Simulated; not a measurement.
# SeCa, r2SCAN: a self-consistent calculation at fixed positions

Program: an electronic-structure code (development build), plane waves with its own PAW datasets. The cell is a known structure type with other elements put in, at an estimated volume. It was generated, and needn't be a real material.

## Input

Lengths are in Å, energies in eV and positions fractional. Keys for the starting density, mixing and convergence are left out.

```yaml
crystal:
  lattice:
    - [0.0, 2.853564, 2.853564]
    - [2.853564, 0.0, 2.853564]
    - [2.853564, 2.853564, 0.0]
  atoms:
    - { symbol: Se, position: [0.5, 0.5, 0.5] }
    - { symbol: Ca, position: [0.0, 0.0, 0.0] }
kpoints:
  mp_grid: { grid: [6, 6, 6], shift: [0.0, 0.0, 0.0] }
magnetization:
  spin_polarized: false
scf:
  occupations: { method: fermi_dirac, width: 0.0409 }
  lower_state_search: "off"
hamiltonian:
  pseudopotentials: { kind: paw }
  xc: r2scan
basis:
  ecutwfc: 500
```

## Result

- Free energy: -7304.3216 eV per cell, -3652.1608 eV per atom (its zero depends on the PAW datasets)
- Energy extrapolated to zero smearing: -7304.3216 eV per cell
- Valence electrons: 26
- k-points at the start of the run: 16
- Spin: not polarised

Electrons near each atom are the smooth valence density's integral over a sphere (radii in Å: Se 1.40, Ca 1.40). The spheres may overlap, only waves up to 11 Å⁻¹ are summed, and the values aren't ionic charges.

| Atom | Electrons |
|---|---|
| Se 1 | 15.26 |
| Ca 2 | 8.45 |

Long-wave Fourier components of the smooth valence density, as its integral over the cell times exp(-iG·r), in electrons:

| h k l | d, Å | Re | Im |
|---|---|---|---|
| 0 0 1 | 3.295 | -5.61 | 0.00 |
| 0 1 0 | 3.295 | -5.61 | 0.00 |
| 1 0 0 | 3.295 | -5.61 | 0.00 |
| 1 1 1 | 3.295 | -5.61 | 0.00 |
| 0 1 1 | 2.854 | 16.0 | 0.00 |
| 1 0 1 | 2.854 | 16.0 | 0.00 |
| 1 1 0 | 2.854 | 16.0 | 0.00 |
| 0 1 -1 | 2.018 | 11.4 | 0.00 |
| 1 0 -1 | 2.018 | 11.4 | 0.00 |
| 1 1 2 | 2.018 | 11.4 | 0.00 |
| 1 -1 0 | 2.018 | 11.4 | 0.00 |
| 1 2 1 | 2.018 | 11.4 | 0.00 |
| 2 1 1 | 2.018 | 11.4 | 0.00 |
| 0 1 2 | 1.721 | -3.78 | 0.00 |

This state isn't known to be the ground state.
